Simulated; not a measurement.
# P2U2, PBE +U: a self-consistent calculation at fixed positions

Program: an electronic-structure code (development build), plane waves with its own PAW datasets. The cell matches entry 1538902 of the Crystallography Open Database, at 1.028 times its volume per atom.

## Input

Lengths are in Å, energies in eV and positions fractional. Keys for the starting density, mixing and convergence are left out.

```yaml
crystal:
  lattice:
    - [2.81820979, 2.81820979, 5.63641959]
    - [5.63641959, 2.81820979, 2.81820979]
    - [2.81820979, 5.63641959, 2.81820979]
  atoms:
    - { symbol: P, position: [0.0, 0.0, 0.0], spin: 0.0 }
    - { symbol: P, position: [0.5, 0.5, 0.5], spin: 0.0 }
    - { symbol: U, position: [0.25, 0.25, 0.25], spin: 2.0 }
    - { symbol: U, position: [0.75, 0.75, 0.75], spin: 2.0 }
kpoints:
  mp_grid: { grid: [5, 5, 5], shift: [0.0, 0.0, 0.0] }
magnetization:
  spin_polarized: true
scf:
  occupations: { method: tetrahedron }
hamiltonian:
  pseudopotentials: { kind: paw }
  xc: pbe
  hubbard:
    projectors: all-electron-ortho-atomic
    sites: [{ species: U, l: f, u: 2.98, j: 0.92 }]
basis:
  ecutwfc: 420
```

## Result

- Free energy: -29695.7900 eV per cell, -7423.9475 eV per atom (its zero depends on the PAW datasets)
- Valence electrons: 38
- k-points at the start of the run: 63 (the crystal's symmetry wasn't imposed)
- Spin: collinear
- Total spin moment of the cell: about 5.8 μB

Electrons near each atom are the smooth valence density's integral over a sphere (radii in Å: P 1.39, U 1.40). The spheres may overlap, only waves up to 11 Å⁻¹ are summed, and the values aren't ionic charges. The spin moments are the program's own, from other spheres that don't overlap.

| Atom | Electrons | Spin moment, μB |
|---|---|---|
| P 1 | 4.84 | -0.07 |
| P 2 | 4.84 | -0.07 |
| U 3 | 10.99 | 2.46 |
| U 4 | 10.99 | 2.46 |

Long-wave Fourier components of the smooth valence density, as the integral over the cell of the density times exp(-iG·r), in electrons:

| h k l | d, Å | Re | Im |
|---|---|---|---|
| 0 1 1 | 3.254 | -8.18 | 0.00 |
| 1 0 1 | 3.254 | -8.18 | 0.00 |
| 1 1 0 | 3.254 | -8.18 | 0.00 |
| 2 2 2 | 3.254 | -8.22 | 0.00 |
| 1 2 1 | 2.818 | 13.2 | 0.00 |
| 2 1 1 | 2.818 | 13.2 | 0.00 |
| 1 1 2 | 2.818 | 13.2 | 0.00 |
| 1 -1 0 | 1.993 | 4.75 | 0.00 |
| 0 1 -1 | 1.993 | 4.75 | 0.00 |
| 1 0 -1 | 1.993 | 4.75 | 0.00 |
| 2 3 3 | 1.993 | 4.77 | 0.00 |
| 3 3 2 | 1.993 | 4.77 | 0.00 |
| 3 2 3 | 1.993 | 4.77 | 0.00 |
| 0 2 0 | 1.699 | -2.28 | 0.00 |

This state isn't known to be the ground state. An open f shell has many self-consistent states, and a run often ends in a higher one.
